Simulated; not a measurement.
# MnSb2P6, HSE06: a self-consistent calculation at fixed positions

Program: an electronic-structure code (development build), plane waves with its own PAW datasets. The cell is a known structure type with other elements put in, at an estimated volume. It was generated, and needn't be a real material.

## Input

Lengths are in Å, energies in eV and positions fractional. Keys for the starting density, mixing and convergence are left out.

```yaml
crystal:
  lattice:
    - [6.069275, 0.0, 0.0]
    - [-3.034632, 5.256143, 0.0]
    - [0.0, 0.0, 5.435442]
  atoms:
    - { symbol: Mn, position: [0.0, 0.0, 0.0] }
    - { symbol: Sb, position: [0.33333, 0.66667, 0.5] }
    - { symbol: Sb, position: [0.66667, 0.33333, 0.5] }
    - { symbol: P, position: [0.3565, 0.0, 0.2677] }
    - { symbol: P, position: [0.0, 0.3565, 0.2677] }
    - { symbol: P, position: [0.6435, 0.6435, 0.2677] }
    - { symbol: P, position: [0.0, 0.6435, 0.7323] }
    - { symbol: P, position: [0.6435, 0.0, 0.7323] }
    - { symbol: P, position: [0.3565, 0.3565, 0.7323] }
kpoints:
  mp_grid: { grid: [2, 2, 2], shift: [0, 0, 0] }
magnetization:
  spin_polarized: false
scf:
  occupations: { method: fermi_dirac }
hamiltonian:
  pseudopotentials: { kind: paw }
  xc: hse06
basis:
  ecutwfc: 420
```

## Result

The hybrid ran on the mesh above. Its free energy and density were then corrected to a 4×4×4 mesh, by adding the change that a PBE run showed between the two meshes.

- Free energy: -21397.6329 eV per cell, -2377.5148 eV per atom (its zero depends on the PAW datasets)
- Valence electrons: 75
- k-points at the start of the run: 4
- Spin: not polarised

Electrons near each atom are the smooth valence density's integral over a sphere (radii in Å: Mn 1.40, Sb 1.40, P 1.39). The spheres may overlap, only waves up to 11 Å⁻¹ are summed, and the values aren't ionic charges.

| Atom | Electrons |
|---|---|
| Mn 1 | 14.19 |
| Sb 2 | 13.99 |
| Sb 3 | 13.99 |
| P 4 | 4.64 |
| P 5 | 4.64 |
| P 6 | 4.64 |
| P 7 | 4.64 |
| P 8 | 4.64 |
| P 9 | 4.64 |

Long-wave Fourier components of the smooth valence density, as its integral over the cell times exp(-iG·r), in electrons:

| h k l | d, Å | Re | Im |
|---|---|---|---|
| 0 0 1 | 5.435 | -13.9 | 0.00 |
| 0 1 0 | 5.256 | -0.71 | 0.00 |
| 1 0 0 | 5.256 | -0.71 | 0.00 |
| 1 -1 0 | 5.256 | -0.71 | 0.00 |
| 0 1 1 | 3.779 | 22.2 | 0.00 |
| 0 1 -1 | 3.779 | 22.2 | 0.00 |
| 1 0 1 | 3.779 | 22.2 | 0.00 |
| 1 0 -1 | 3.779 | 22.2 | 0.00 |
| 1 -1 1 | 3.779 | 22.2 | 0.00 |
| 1 -1 -1 | 3.779 | 22.2 | 0.00 |
| 1 1 0 | 3.035 | 23.0 | 0.00 |
| 1 -2 0 | 3.035 | 23.0 | 0.00 |
| 2 -1 0 | 3.035 | 23.0 | 0.00 |
| 0 0 2 | 2.718 | 17.9 | 0.00 |

This state isn't known to be the ground state.
